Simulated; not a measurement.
# As4Pa2, r2SCAN: a self-consistent calculation at fixed positions

Program: an electronic-structure code (development build), plane waves with its own PAW datasets. The cell is strained, with displaced atoms. It was generated, and needn't be a real material.

## Input

Lengths are in Å, energies in eV and positions fractional. Keys for the starting density, mixing and convergence are left out.

```yaml
crystal:
  lattice:
    - [4.067732, -0.038049, -0.024517]
    - [-0.038049, 3.838227, -0.05988]
    - [-0.050214, -0.122642, 8.213258]
  atoms:
    - { symbol: As, position: [0.012689, 0.474107, 0.312161] }
    - { symbol: As, position: [0.477223, 0.970373, 0.669755] }
    - { symbol: As, position: [0.990394, 0.020234, 0.009854] }
    - { symbol: As, position: [0.492956, 0.497005, 0.979491] }
    - { symbol: Pa, position: [0.005428, 0.548862, 0.727517] }
    - { symbol: Pa, position: [0.508933, 0.962263, 0.252733] }
kpoints:
  mp_grid: { grid: [5, 5, 3], shift: [0.5, 0.5, 0.0] }
magnetization:
  spin_polarized: false
scf:
  occupations: { method: fermi_dirac }
  lower_state_search: "off"
hamiltonian:
  pseudopotentials: { kind: paw }
  xc: r2scan
basis:
  ecutwfc: 500
```

## Result

- Free energy: -46778.2290 eV per cell, -7796.3715 eV per atom (its zero depends on the PAW datasets)
- Energy extrapolated to zero smearing: -46778.1739 eV per cell
- Valence electrons: 86
- k-points at the start of the run: 38
- Spin: not polarised

Electrons near each atom are the smooth valence density's integral over a sphere (radii in Å: As 1.40, Pa 1.40). The spheres may overlap, only waves up to 11 Å⁻¹ are summed, and the values aren't ionic charges.

| Atom | Electrons |
|---|---|
| As 1 | 14.37 |
| As 2 | 14.45 |
| As 3 | 14.28 |
| As 4 | 14.28 |
| Pa 5 | 9.79 |
| Pa 6 | 9.76 |

Long-wave Fourier components of the smooth valence density, as its integral over the cell times exp(-iG·r), in electrons:

| h k l | d, Å | Re | Im |
|---|---|---|---|
| 0 0 1 | 8.210 | 14.1 | 0.14 |
| 0 0 2 | 4.105 | -5.86 | -1.92 |
| 1 0 0 | 4.067 | 0.07 | -2.34 |
| 0 1 0 | 3.836 | 0.00 | 2.30 |
| 1 0 -1 | 3.663 | -0.91 | 11.3 |
| 1 0 1 | 3.626 | 1.68 | -8.61 |
| 0 1 -1 | 3.517 | 3.56 | -8.37 |
| 0 1 1 | 3.435 | -4.32 | 4.24 |
| 1 0 -2 | 2.908 | -0.89 | -9.00 |
| 1 0 2 | 2.871 | -1.88 | 11.7 |
| 0 1 -2 | 2.847 | -1.24 | 14.0 |
| 1 -1 0 | 2.818 | -7.74 | 4.88 |
| 1 1 0 | 2.764 | -6.92 | -3.28 |
| 0 1 2 | 2.761 | 4.48 | -20.4 |

This state isn't known to be the ground state.
